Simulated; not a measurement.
# SrBr2, r2SCAN: a self-consistent calculation at fixed positions

Program: an electronic-structure code (development build), plane waves with its own PAW datasets. The cell is a known structure type with other elements put in, at an estimated volume. It was generated, and needn't be a real material.

## Input

Lengths are in Å, energies in eV and positions fractional. Keys for the starting density, mixing and convergence are left out.

```yaml
crystal:
  lattice:
    - [0.0, 3.655403, 3.655403]
    - [3.655403, 0.0, 3.655403]
    - [3.655403, 3.655403, 0.0]
  atoms:
    - { symbol: Sr, position: [0.0, 0.0, 0.0] }
    - { symbol: Br, position: [0.25, 0.25, 0.25] }
    - { symbol: Br, position: [0.75, 0.75, 0.75] }
kpoints:
  mp_grid: { grid: [4, 4, 4], shift: [0.0, 0.0, 0.0] }
magnetization:
  spin_polarized: false
scf:
  occupations: { method: fermi_dirac }
  lower_state_search: "off"
hamiltonian:
  pseudopotentials: { kind: paw }
  xc: r2scan
basis:
  ecutwfc: 500
```

## Result

- Free energy: -9148.0503 eV per cell, -3049.3501 eV per atom (its zero depends on the PAW datasets)
- Energy extrapolated to zero smearing: -9148.0503 eV per cell
- Valence electrons: 24
- k-points at the start of the run: 8
- Spin: not polarised

Electrons near each atom are the smooth valence density's integral over a sphere (radii in Å: Sr 1.40, Br 1.40). The spheres may overlap, only waves up to 11 Å⁻¹ are summed, and the values aren't ionic charges.

| Atom | Electrons |
|---|---|
| Sr 1 | 7.95 |
| Br 2 | 6.17 |
| Br 3 | 6.17 |

Long-wave Fourier components of the smooth valence density, as the integral over the cell of the density times exp(-iG·r), in electrons:

| h k l | d, Å | Re | Im |
|---|---|---|---|
| 0 0 1 | 4.221 | 6.29 | 0.00 |
| 0 1 0 | 4.221 | 6.29 | 0.00 |
| 1 0 0 | 4.221 | 6.29 | 0.00 |
| 1 1 1 | 4.221 | 6.29 | 0.00 |
| 0 1 1 | 3.655 | -2.28 | 0.00 |
| 1 0 1 | 3.655 | -2.28 | 0.00 |
| 1 1 0 | 3.655 | -2.28 | 0.00 |
| 0 1 -1 | 2.585 | 7.97 | 0.00 |
| 1 0 -1 | 2.585 | 7.97 | 0.00 |
| 1 1 2 | 2.585 | 7.97 | 0.00 |
| 1 2 1 | 2.585 | 7.97 | 0.00 |
| 1 -1 0 | 2.585 | 7.97 | 0.00 |
| 2 1 1 | 2.585 | 7.97 | 0.00 |
| 0 1 2 | 2.204 | 2.88 | 0.00 |

This state isn't known to be the ground state.
